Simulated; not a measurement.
# Br2N2O2, PBE with spin-orbit coupling: a self-consistent calculation at fixed positions

Program: an electronic-structure code (development build), plane waves with its own PAW datasets. The cell is a known structure type with other elements put in, at an estimated volume. It was generated, and needn't be a real material.

## Input

Lengths are in Å, energies in eV and positions fractional. Keys for the starting density, mixing and convergence are left out.

```yaml
crystal:
  lattice:
    - [3.402545, 0.0, 0.0]
    - [0.0, 3.402545, 0.0]
    - [0.0, 0.0, 7.47001]
  atoms:
    - { symbol: Br, position: [0.0, 0.5, 0.67] }
    - { symbol: Br, position: [0.5, 0.0, 0.33] }
    - { symbol: "N", position: [0.0, 0.5, 0.133] }
    - { symbol: "N", position: [0.5, 0.0, 0.867] }
    - { symbol: O, position: [0.0, 0.0, 0.0] }
    - { symbol: O, position: [0.5, 0.5, 0.0] }
kpoints:
  mp_grid: { grid: [5, 5, 3], shift: [0.5, 0.5, 0.0] }
magnetization:
  noncollinear: true
  spin_orbit: true
scf:
  occupations: { method: fermi_dirac, width: 0.1344 }
hamiltonian:
  pseudopotentials: { kind: paw_fr }
  xc: pbe
basis:
  ecutwfc: 420
```

## Result

- Free energy: -7452.9053 eV per cell, -1242.1509 eV per atom (its zero depends on the PAW datasets)
- Energy extrapolated to zero smearing: -7452.7993 eV per cell
- Valence electrons: 36
- k-points at the start of the run: 12
- Spin: spinor wavefunctions, with every site's spin moment under 0.01 μB

Electrons near each atom are the smooth valence density's integral over a sphere (radii in Å: Br 1.40, N 1.02, O 0.95). The spheres may overlap, only waves up to 11 Å⁻¹ are summed, and the values aren't ionic charges.

| Atom | Electrons |
|---|---|
| Br 1 | 5.81 |
| Br 2 | 5.81 |
| N 3 | 4.11 |
| N 4 | 4.11 |
| O 5 | 5.27 |
| O 6 | 5.27 |

Long-wave Fourier components of the smooth valence density, as its integral over the cell times exp(-iG·r), in electrons:

| h k l | d, Å | Re | Im |
|---|---|---|---|
| 0 0 1 | 7.470 | 11.6 | 0.00 |
| 0 0 2 | 3.735 | 4.61 | 0.00 |
| 0 1 1 | 3.096 | 0.00 | -0.45 |
| 0 1 -1 | 3.096 | 0.00 | 0.45 |
| 1 0 1 | 3.096 | 0.00 | 0.45 |
| 1 0 -1 | 3.096 | 0.00 | -0.45 |
| 0 1 2 | 2.515 | 0.00 | 8.24 |
| 0 1 -2 | 2.515 | 0.00 | -8.24 |
| 1 0 2 | 2.515 | 0.00 | -8.24 |
| 1 0 -2 | 2.515 | 0.00 | 8.24 |
| 0 0 3 | 2.490 | 6.78 | 0.00 |
| 1 1 0 | 2.406 | -1.04 | 0.00 |
| 1 -1 0 | 2.406 | -1.04 | 0.00 |
| 1 1 1 | 2.290 | 5.09 | 0.00 |

This state isn't known to be the ground state.
